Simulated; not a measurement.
# F6AsCs, a composed functional: a self-consistent calculation at fixed positions

Program: an electronic-structure code (development build), plane waves with its own PAW datasets. The cell is a known structure type with other elements put in, at an estimated volume. It was generated, and needn't be a real material.

## Input

Lengths are in Å, energies in eV and positions fractional. Keys for the starting density, mixing and convergence are left out.

```yaml
crystal:
  lattice:
    - [3.779393, 2.182034, 2.479502]
    - [-3.779393, 2.182034, 2.479502]
    - [0.0, -4.364068, 2.479502]
  atoms:
    - { symbol: F, position: [0.265, 0.265, 0.926] }
    - { symbol: F, position: [0.926, 0.265, 0.265] }
    - { symbol: F, position: [0.265, 0.926, 0.265] }
    - { symbol: F, position: [0.074, 0.735, 0.735] }
    - { symbol: F, position: [0.735, 0.735, 0.074] }
    - { symbol: F, position: [0.735, 0.074, 0.735] }
    - { symbol: As, position: [0.0, 0.0, 0.0] }
    - { symbol: Cs, position: [0.5, 0.5, 0.5] }
kpoints:
  mp_grid: { grid: [4, 4, 4], shift: [0.5, 0.5, 0.5] }
magnetization:
  spin_polarized: false
scf:
  occupations: { method: fermi_dirac }
  lower_state_search: "off"
hamiltonian:
  pseudopotentials: { kind: paw }
  xc: { exchange: { b88: 0.33, rpbe: 0.67 }, correlation: pbe }
basis:
  ecutwfc: 420
```

## Result

- Free energy: -15411.4106 eV per cell, -1926.4263 eV per atom (its zero depends on the PAW datasets)
- Energy extrapolated to zero smearing: -15411.4106 eV per cell
- Valence electrons: 66
- k-points at the start of the run: 10
- Spin: not polarised

Electrons near each atom are the smooth valence density's integral over a sphere (radii in Å: F 0.96, As 1.40, Cs 1.40). The spheres may overlap, only waves up to 11 Å⁻¹ are summed, and the values aren't ionic charges.

| Atom | Electrons |
|---|---|
| F 1 | 6.69 |
| F 2 | 6.69 |
| F 3 | 6.69 |
| F 4 | 6.69 |
| F 5 | 6.69 |
| F 6 | 6.69 |
| As 7 | 15.38 |
| Cs 8 | 6.75 |

Long-wave Fourier components of the smooth valence density, as the integral over the cell of the density times exp(-iG·r), in electrons:

| h k l | d, Å | Re | Im |
|---|---|---|---|
| 0 0 1 | 4.914 | 15.4 | 0.00 |
| 0 1 0 | 4.914 | 15.4 | 0.00 |
| 1 0 0 | 4.914 | 15.4 | 0.00 |
| 0 1 -1 | 3.779 | 14.6 | 0.00 |
| 1 0 -1 | 3.779 | 14.6 | 0.00 |
| 1 -1 0 | 3.779 | 14.6 | 0.00 |
| 1 1 0 | 3.234 | 10.6 | 0.00 |
| 0 1 1 | 3.234 | 10.6 | 0.00 |
| 1 0 1 | 3.234 | 10.6 | 0.00 |
| 1 1 -1 | 2.996 | 17.4 | 0.00 |
| 1 -1 1 | 2.996 | 17.4 | 0.00 |
| 1 -1 -1 | 2.996 | 17.4 | 0.00 |
| 1 1 1 | 2.479 | -21.2 | 0.00 |
| 0 0 2 | 2.457 | -2.92 | 0.00 |

This state isn't known to be the ground state.
